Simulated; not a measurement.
# OCH4, r2SCAN: a self-consistent calculation at fixed positions

Program: an electronic-structure code (development build), plane waves with its own PAW datasets. The system is an isolated atom, molecule or cluster in a periodic box.

## Input

Lengths are in Å, energies in eV and positions fractional. Keys for the starting density, mixing and convergence are left out.

```yaml
crystal:
  lattice:
    - [11.260742, 0.0, 0.0]
    - [0.0, 10.624876, 0.0]
    - [0.0, 0.0, 10.829296]
  atoms:
    - { symbol: O, position: [0.570817969, 0.514728654, 0.512398594] }
    - { symbol: C, position: [0.449681541, 0.519863853, 0.495290555] }
    - { symbol: H, position: [0.594625748, 0.463014716, 0.44926871] }
    - { symbol: H, position: [0.405374252, 0.429634652, 0.487808361] }
    - { symbol: H, position: [0.422363835, 0.570365348, 0.421524626] }
    - { symbol: H, position: [0.407015463, 0.556131776, 0.578475374] }
kpoints:
  mp_grid: { grid: [1, 1, 1], shift: [0.0, 0.0, 0.0] }
magnetization:
  spin_polarized: false
scf:
  occupations: { method: cold, width: 0.0856 }
  lower_state_search: "off"
hamiltonian:
  pseudopotentials: { kind: paw }
  xc: r2scan
basis:
  ecutwfc: 500
```

## Result

- Free energy: -883.5596 eV per cell, -147.2599 eV per atom (its zero depends on the PAW datasets)
- Energy extrapolated to zero smearing: -883.5596 eV per cell
- Valence electrons: 14
- k-points at the start of the run: 1
- Spin: not polarised

Electrons near each atom are the smooth valence density's integral over a sphere (radii in Å: O 0.95, C 1.06, H 0.66). The spheres may overlap, only waves up to 11 Å⁻¹ are summed, and the values aren't ionic charges.

| Atom | Electrons |
|---|---|
| O 1 | 6.08 |
| C 2 | 4.99 |
| H 3 | 1.21 |
| H 4 | 0.91 |
| H 5 | 1.00 |
| H 6 | 0.89 |

Long-wave Fourier components of the smooth valence density, as its integral over the cell times exp(-iG·r), in electrons:

| h k l | d, Å | Re | Im |
|---|---|---|---|
| 1 0 0 | 11.261 | -12.2 | 0.42 |
| 0 0 1 | 10.829 | -13.3 | 0.10 |
| 0 1 0 | 10.625 | -13.2 | 1.22 |
| 1 0 1 | 7.806 | 11.4 | -0.58 |
| 1 0 -1 | 7.806 | 11.7 | -0.43 |
| 1 1 0 | 7.728 | 11.6 | -1.62 |
| 1 -1 0 | 7.728 | 11.4 | 0.56 |
| 0 1 1 | 7.584 | 12.5 | -1.23 |
| 0 1 -1 | 7.584 | 12.6 | -0.98 |
| 1 1 1 | 6.290 | -10.8 | 1.67 |
| 1 1 -1 | 6.290 | -11.2 | 1.52 |
| 1 -1 1 | 6.290 | -10.8 | -0.27 |
| 1 -1 -1 | 6.290 | -11.0 | -0.51 |
| 2 0 0 | 5.630 | 7.68 | -0.77 |

This state isn't known to be the ground state.
